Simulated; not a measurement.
# F6CdTi, PBE: a self-consistent calculation at fixed positions

Program: an electronic-structure code (development build), plane waves with its own PAW datasets. The cell is a crystal's, with a point defect. It was generated, and needn't be a real material.

## Input

Lengths are in Å, energies in eV and positions fractional. Keys for the starting density, mixing and convergence are left out.

```yaml
crystal:
  lattice:
    - [5.242534, 0.029398, -0.093682]
    - [-2.595807, 4.615976, 0.105524]
    - [-2.695451, 1.588656, 4.613518]
  atoms:
    - { symbol: F, position: [0.444843, 0.95371, 0.251903] }
    - { symbol: Cd, position: [0.072345, 0.240568, 0.232824] }
    - { symbol: F, position: [0.754611, 0.62989, 0.137042] }
    - { symbol: F, position: [0.525922, 0.99979, 0.783936] }
    - { symbol: F, position: [0.996277, 0.782892, 0.797853] }
    - { symbol: F, position: [0.197597, 0.34792, 0.772949] }
    - { symbol: F, position: [0.988054, 0.020479, 0.994255] }
    - { symbol: Ti, position: [0.549032, 0.487813, 0.566273] }
kpoints:
  mp_grid: { grid: [4, 4, 4], shift: [0.0, 0.5, 0.0] }
magnetization:
  spin_polarized: false
scf:
  occupations: { method: fermi_dirac, width: 0.0171 }
  lower_state_search: "off"
hamiltonian:
  pseudopotentials: { kind: paw }
  xc: pbe
basis:
  ecutwfc: 420
```

## Result

- Free energy: -15595.7798 eV per cell, -1949.4725 eV per atom (its zero depends on the PAW datasets)
- Energy extrapolated to zero smearing: -15595.7770 eV per cell
- Valence electrons: 74
- k-points at the start of the run: 32
- Spin: not polarised

Electrons near each atom are the smooth valence density's integral over a sphere (radii in Å: F 0.96, Cd 1.40, Ti 1.40). The spheres may overlap, only waves up to 11 Å⁻¹ are summed, and the values aren't ionic charges.

| Atom | Electrons |
|---|---|
| F 1 | 6.57 |
| Cd 2 | 18.72 |
| F 3 | 6.52 |
| F 4 | 6.56 |
| F 5 | 6.57 |
| F 6 | 6.57 |
| F 7 | 6.62 |
| Ti 8 | 10.34 |

Long-wave Fourier components of the smooth valence density, as the integral over the cell of the density times exp(-iG·r), in electrons:

| h k l | d, Å | Re | Im |
|---|---|---|---|
| 0 0 1 | 4.544 | 7.82 | -5.05 |
| 1 -1 -1 | 4.363 | -9.39 | 4.48 |
| 0 1 0 | 4.349 | 3.97 | -10.1 |
| 1 0 0 | 4.320 | 8.43 | -4.74 |
| 0 1 1 | 3.877 | 1.21 | -0.84 |
| 1 0 -1 | 3.837 | 16.3 | 9.98 |
| 1 -1 0 | 3.702 | 17.7 | 6.71 |
| 1 -1 -2 | 2.785 | 10.4 | -1.28 |
| 0 1 -1 | 2.711 | 18.3 | 4.14 |
| 1 0 1 | 2.711 | 12.4 | -6.27 |
| 1 1 0 | 2.673 | -10.4 | -12.1 |
| 1 -2 -1 | 2.646 | -5.14 | -3.47 |
| 2 -1 -1 | 2.620 | -2.56 | 7.28 |
| 0 1 2 | 2.377 | -7.28 | 17.3 |

This state isn't known to be the ground state.
